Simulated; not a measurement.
# Co2Zr6Al, HSE06: a self-consistent calculation at fixed positions

Program: an electronic-structure code (development build), plane waves with its own PAW datasets. The cell is a known structure type with other elements put in, at an estimated volume. It was generated, and needn't be a real material.

## Input

Lengths are in Å, energies in eV and positions fractional. Keys for the starting density, mixing and convergence are left out.

```yaml
crystal:
  lattice:
    - [7.188668, 0.0, 0.0]
    - [-3.594334, 6.225573, 0.0]
    - [0.0, 0.0, 3.362904]
  atoms:
    - { symbol: Co, position: [0.3333, 0.6667, 0.5] }
    - { symbol: Co, position: [0.6667, 0.3333, 0.5] }
    - { symbol: Zr, position: [0.5961, 0.0, 0.0] }
    - { symbol: Zr, position: [0.4039, 0.4039, 0.0] }
    - { symbol: Zr, position: [0.0, 0.5961, 0.0] }
    - { symbol: Zr, position: [0.2428, 0.0, 0.5] }
    - { symbol: Zr, position: [0.7572, 0.7572, 0.5] }
    - { symbol: Zr, position: [0.0, 0.2428, 0.5] }
    - { symbol: Al, position: [0.0, 0.0, 0.0] }
kpoints:
  mp_grid: { grid: [2, 2, 3], shift: [0, 0, 0] }
magnetization:
  spin_polarized: false
scf:
  occupations: { method: fermi_dirac }
hamiltonian:
  pseudopotentials: { kind: paw }
  xc: hse06
basis:
  ecutwfc: 420
```

## Result

The hybrid ran on the mesh above. Its free energy and density were then corrected to a 3×3×5 mesh, by adding the change that a PBE run showed between the two meshes.

- Free energy: -35897.9668 eV per cell, -3988.6630 eV per atom (its zero depends on the PAW datasets)
- Valence electrons: 109
- k-points at the start of the run: 6
- Spin: not polarised

Electrons near each atom are the smooth valence density's integral over a sphere (radii in Å: Co 1.39, Zr 1.40, Al 1.40). The spheres may overlap, only waves up to 11 Å⁻¹ are summed, and the values aren't ionic charges.

| Atom | Electrons |
|---|---|
| Co 1 | 16.91 |
| Co 2 | 16.91 |
| Zr 3 | 10.14 |
| Zr 4 | 10.14 |
| Zr 5 | 10.14 |
| Zr 6 | 10.50 |
| Zr 7 | 10.50 |
| Zr 8 | 10.50 |
| Al 9 | 3.52 |

Long-wave Fourier components of the smooth valence density, as its integral over the cell times exp(-iG·r), in electrons:

| h k l | d, Å | Re | Im |
|---|---|---|---|
| 0 1 0 | 6.226 | -9.07 | 0.00 |
| 1 0 0 | 6.226 | -9.07 | 0.00 |
| 1 -1 0 | 6.226 | -9.09 | 0.00 |
| 1 1 0 | 3.594 | 13.0 | 1.16 |
| 1 -2 0 | 3.594 | 13.0 | 1.16 |
| 2 -1 0 | 3.594 | 13.0 | -1.16 |
| 0 0 1 | 3.363 | -26.3 | 0.00 |
| 0 2 0 | 3.113 | -7.84 | 0.00 |
| 2 0 0 | 3.113 | -7.84 | 0.00 |
| 2 -2 0 | 3.113 | -7.81 | 0.00 |
| 0 1 1 | 2.959 | 2.96 | 0.00 |
| 0 1 -1 | 2.959 | 2.96 | 0.00 |
| 1 0 1 | 2.959 | 2.96 | 0.00 |
| 1 0 -1 | 2.959 | 2.96 | 0.00 |

This state isn't known to be the ground state.
